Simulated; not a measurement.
# PbI2, a composed functional: a self-consistent calculation at fixed positions

Program: an electronic-structure code (development build), plane waves with its own PAW datasets. The cell matches entry 9009114 of the Crystallography Open Database, at 1.020 times its volume per atom.

## Input

Lengths are in Å, energies in eV and positions fractional. Keys for the starting density, mixing and convergence are left out.

```yaml
crystal:
  lattice:
    - [4.585265, 0.0, 0.0]
    - [-2.292633, 3.970961, 0.0]
    - [0.0, 0.0, 7.023358]
  atoms:
    - { symbol: Pb, position: [0.0, 0.0, 0.0] }
    - { symbol: I, position: [0.33333, 0.66667, 0.265] }
    - { symbol: I, position: [0.66667, 0.33333, 0.735] }
kpoints:
  mp_grid: { grid: [3, 3, 2], shift: [0, 0, 0] }
magnetization:
  spin_polarized: false
scf:
  occupations: { method: cold, width: 0.0243 }
hamiltonian:
  pseudopotentials: { kind: paw }
  xc:
    exchange: hjs_pbesol
    correlation: pbesol
    exx: { coeff: 0.319, omega: 0.229 }
basis:
  ecutwfc: 420
```

## Result

The hybrid ran on the mesh above. Its free energy and density were then corrected to a 5×5×3 mesh, by adding the change that a PBEsol run showed between the two meshes.

- Free energy: -26742.9230 eV per cell, -8914.3077 eV per atom (its zero depends on the PAW datasets)
- Valence electrons: 48
- k-points at the start of the run: 6
- Spin: not polarised

Electrons near each atom are the smooth valence density's integral over a sphere (radii in Å: Pb 1.40, I 1.40). The spheres may overlap, only waves up to 11 Å⁻¹ are summed, and the values aren't ionic charges.

| Atom | Electrons |
|---|---|
| Pb 1 | 11.79 |
| I 2 | 15.08 |
| I 3 | 15.08 |

Long-wave Fourier components of the smooth valence density, as its integral over the cell times exp(-iG·r), in electrons:

| h k l | d, Å | Re | Im |
|---|---|---|---|
| 0 0 1 | 7.023 | 9.17 | 0.00 |
| 0 1 0 | 3.971 | -3.03 | 0.00 |
| 1 -1 0 | 3.971 | -3.03 | 0.00 |
| 1 0 0 | 3.971 | -3.03 | 0.00 |
| 0 0 2 | 3.512 | -13.9 | 0.00 |
| 0 1 1 | 3.457 | 29.0 | 0.00 |
| 0 1 -1 | 3.457 | -10.0 | 0.00 |
| 1 0 1 | 3.457 | -10.0 | 0.00 |
| 1 0 -1 | 3.457 | 29.0 | 0.00 |
| 1 -1 1 | 3.457 | 29.0 | 0.00 |
| 1 -1 -1 | 3.457 | -10.0 | 0.00 |
| 0 1 2 | 2.631 | 12.4 | 0.00 |
| 0 1 -2 | 2.631 | 18.0 | 0.00 |
| 1 0 2 | 2.631 | 18.0 | 0.00 |

This state isn't known to be the ground state.
